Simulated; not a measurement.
# Zn2SiCuS4, PBE: a self-consistent calculation at fixed positions

Program: an electronic-structure code (development build), plane waves with its own PAW datasets. The cell is a crystal's, with a point defect. It was generated, and needn't be a real material.

## Input

Lengths are in Å, energies in eV and positions fractional. Keys for the starting density, mixing and convergence are left out.

```yaml
crystal:
  lattice:
    - [-0.054342, 5.230418, -0.015468]
    - [5.510172, -0.054342, -0.055548]
    - [2.782748, 2.603307, -5.354528]
  atoms:
    - { symbol: Zn, position: [0.755623, 0.23453, 0.499992] }
    - { symbol: Zn, position: [0.227224, 0.739529, 0.496387] }
    - { symbol: Si, position: [0.992897, 0.994805, 0.004743] }
    - { symbol: Cu, position: [0.504127, 0.517978, 0.99254] }
    - { symbol: S, position: [0.632433, 0.629296, 0.247765] }
    - { symbol: S, position: [0.35943, 0.859538, 0.771358] }
    - { symbol: S, position: [0.129035, 0.139306, 0.23711] }
    - { symbol: S, position: [0.895801, 0.392204, 0.72666] }
kpoints:
  mp_grid: { grid: [4, 4, 4], shift: [0.0, 0.0, 0.5] }
magnetization:
  spin_polarized: false
scf:
  occupations: { method: fermi_dirac }
  lower_state_search: "off"
hamiltonian:
  pseudopotentials: { kind: paw }
  xc: pbe
basis:
  ecutwfc: 420
```

## Result

- Free energy: -17510.4562 eV per cell, -2188.8070 eV per atom (its zero depends on the PAW datasets)
- Energy extrapolated to zero smearing: -17510.4024 eV per cell
- Valence electrons: 71
- k-points at the start of the run: 32
- Spin: not polarised

Electrons near each atom are the smooth valence density's integral over a sphere (radii in Å: Zn 1.40, Si 1.40, Cu 1.40, S 1.32). The spheres may overlap, only waves up to 11 Å⁻¹ are summed, and the values aren't ionic charges.

| Atom | Electrons |
|---|---|
| Zn 1 | 11.47 |
| Zn 2 | 11.63 |
| Si 3 | 3.46 |
| Cu 4 | 18.78 |
| S 5 | 5.49 |
| S 6 | 5.49 |
| S 7 | 5.47 |
| S 8 | 5.56 |

Long-wave Fourier components of the smooth valence density, as its integral over the cell times exp(-iG·r), in electrons:

| h k l | d, Å | Re | Im |
|---|---|---|---|
| 0 0 1 | 5.318 | -0.71 | 0.46 |
| 0 1 1 | 4.933 | -14.5 | 1.34 |
| 0 1 0 | 4.851 | -15.1 | 2.47 |
| 1 0 1 | 4.704 | -16.5 | -0.88 |
| 1 0 0 | 4.682 | -12.0 | 0.00 |
| 1 -1 0 | 3.832 | -1.09 | 2.17 |
| 1 1 1 | 3.755 | -0.93 | -3.89 |
| 1 -1 -1 | 3.123 | 33.2 | 11.2 |
| 1 -1 1 | 3.095 | 33.0 | -9.32 |
| 1 1 2 | 3.094 | 32.7 | 13.1 |
| 1 1 0 | 3.041 | 31.6 | -10.3 |
| 0 1 2 | 3.010 | -14.5 | 0.80 |
| 0 1 -1 | 2.954 | -12.7 | 2.96 |
| 1 0 2 | 2.943 | -11.3 | -1.73 |

This state isn't known to be the ground state.
